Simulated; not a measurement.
# Si2O6Ba2Na2, PBE: a self-consistent calculation at fixed positions

Program: an electronic-structure code (development build), plane waves with its own PAW datasets. The cell is a known structure type with other elements put in, at an estimated volume. It was generated, and needn't be a real material.

## Input

Lengths are in Å, energies in eV and positions fractional. Keys for the starting density, mixing and convergence are left out.

```yaml
crystal:
  lattice:
    - [4.99756, 2.906749, 0.0]
    - [4.99756, -2.906749, 0.0]
    - [1.003955, 0.0, -6.374714]
  atoms:
    - { symbol: Si, position: [0.8321, 0.8321, 0.7574] }
    - { symbol: Si, position: [0.1679, 0.1679, 0.2426] }
    - { symbol: O, position: [0.7022, 0.7022, 0.6795] }
    - { symbol: O, position: [0.2978, 0.2978, 0.3205] }
    - { symbol: Ba, position: [0.16655, 0.16655, 0.75665] }
    - { symbol: Ba, position: [0.83345, 0.83345, 0.24335] }
    - { symbol: O, position: [0.6854, 0.1102, 0.7904] }
    - { symbol: O, position: [0.8898, 0.3146, 0.2096] }
    - { symbol: O, position: [0.3146, 0.8898, 0.2096] }
    - { symbol: O, position: [0.1102, 0.6854, 0.7904] }
    - { symbol: Na, position: [0.5, 0.5, 0.0] }
    - { symbol: Na, position: [0.5, 0.5, 0.5] }
kpoints:
  mp_grid: { grid: [4, 4, 3], shift: [0.5, 0.5, 0.5] }
magnetization:
  spin_polarized: false
scf:
  occupations: { method: methfessel_paxton, width: 0.0572 }
  lower_state_search: "off"
hamiltonian:
  pseudopotentials: { kind: paw }
  xc: pbe
basis:
  ecutwfc: 420
```

## Result

- Free energy: -19554.5416 eV per cell, -1629.5451 eV per atom (its zero depends on the PAW datasets)
- Energy extrapolated to zero smearing: -19554.5411 eV per cell
- Valence electrons: 82
- k-points at the start of the run: 16
- Spin: not polarised

Electrons near each atom are the smooth valence density's integral over a sphere (radii in Å: Si 1.40, O 0.95, Ba 1.40, Na 1.40). The spheres may overlap, only waves up to 11 Å⁻¹ are summed, and the values aren't ionic charges.

| Atom | Electrons |
|---|---|
| Si 1 | 9.32 |
| Si 2 | 9.32 |
| O 3 | 5.91 |
| O 4 | 5.91 |
| Ba 5 | 7.40 |
| Ba 6 | 7.40 |
| O 7 | 5.94 |
| O 8 | 5.94 |
| O 9 | 5.94 |
| O 10 | 5.94 |
| Na 11 | 8.31 |
| Na 12 | 8.27 |

Long-wave Fourier components of the smooth valence density, as its integral over the cell times exp(-iG·r), in electrons:

| h k l | d, Å | Re | Im |
|---|---|---|---|
| 0 0 1 | 6.375 | 1.74 | 0.00 |
| 0 1 0 | 5.010 | -5.83 | 0.00 |
| 1 0 0 | 5.010 | -5.83 | 0.00 |
| 1 1 0 | 4.937 | 3.87 | 0.00 |
| 1 1 1 | 4.235 | -3.40 | 0.00 |
| 0 1 1 | 4.099 | -3.43 | 0.00 |
| 1 0 1 | 4.099 | -3.43 | 0.00 |
| 0 1 -1 | 3.796 | 8.48 | 0.00 |
| 1 0 -1 | 3.796 | 8.48 | 0.00 |
| 1 1 -1 | 3.639 | 12.7 | 0.00 |
| 0 0 2 | 3.187 | -18.7 | 0.00 |
| 1 -1 0 | 2.907 | 14.6 | 0.00 |
| 1 1 2 | 2.890 | 5.36 | 0.00 |
| 1 2 0 | 2.864 | -15.6 | 0.00 |

This state isn't known to be the ground state.
